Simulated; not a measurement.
# LaNb, r2SCAN: a self-consistent calculation at fixed positions

Program: an electronic-structure code (development build), plane waves with its own PAW datasets. The cell is a known structure type with other elements put in, at an estimated volume. It was generated, and needn't be a real material.

## Input

Lengths are in Å, energies in eV and positions fractional. Keys for the starting density, mixing and convergence are left out.

```yaml
crystal:
  lattice:
    - [0.0, 3.06714399, 3.06714399]
    - [3.06714399, 0.0, 3.06714399]
    - [3.06714399, 3.06714399, 0.0]
  atoms:
    - { symbol: La, position: [0.0, 0.0, 0.0] }
    - { symbol: Nb, position: [0.5, 0.5, 0.5] }
kpoints:
  mp_grid: { grid: [5, 5, 5], shift: [0.0, 0.0, 0.0] }
magnetization:
  spin_polarized: false
scf:
  occupations: { method: methfessel_paxton, width: 0.1927 }
  lower_state_search: "off"
hamiltonian:
  pseudopotentials: { kind: paw }
  xc: r2scan
basis:
  ecutwfc: 500
```

## Result

- Free energy: -10825.3732 eV per cell, -5412.6866 eV per atom (its zero depends on the PAW datasets)
- Energy extrapolated to zero smearing: -10825.3702 eV per cell
- Valence electrons: 24
- k-points at the start of the run: 10
- Spin: not polarised

Electrons near each atom are the smooth valence density's integral over a sphere (radii in Å: La 1.40, Nb 1.40). The spheres may overlap, only waves up to 11 Å⁻¹ are summed, and the values aren't ionic charges.

| Atom | Electrons |
|---|---|
| La 1 | 8.43 |
| Nb 2 | 11.29 |

Long-wave Fourier components of the smooth valence density, as its integral over the cell times exp(-iG·r), in electrons:

| h k l | d, Å | Re | Im |
|---|---|---|---|
| 0 0 1 | 3.542 | -2.81 | 0.00 |
| 0 1 0 | 3.542 | -2.81 | 0.00 |
| 1 0 0 | 3.542 | -2.81 | 0.00 |
| 1 1 1 | 3.542 | -2.81 | 0.00 |
| 0 1 1 | 3.067 | 11.0 | 0.00 |
| 1 0 1 | 3.067 | 11.0 | 0.00 |
| 1 1 0 | 3.067 | 11.0 | 0.00 |
| 0 1 -1 | 2.169 | 6.19 | 0.00 |
| 1 0 -1 | 2.169 | 6.19 | 0.00 |
| 1 1 2 | 2.169 | 6.19 | 0.00 |
| 1 2 1 | 2.169 | 6.19 | 0.00 |
| 1 -1 0 | 2.169 | 6.19 | 0.00 |
| 2 1 1 | 2.169 | 6.19 | 0.00 |
| 1 1 -1 | 1.850 | -2.26 | 0.00 |

This state isn't known to be the ground state.
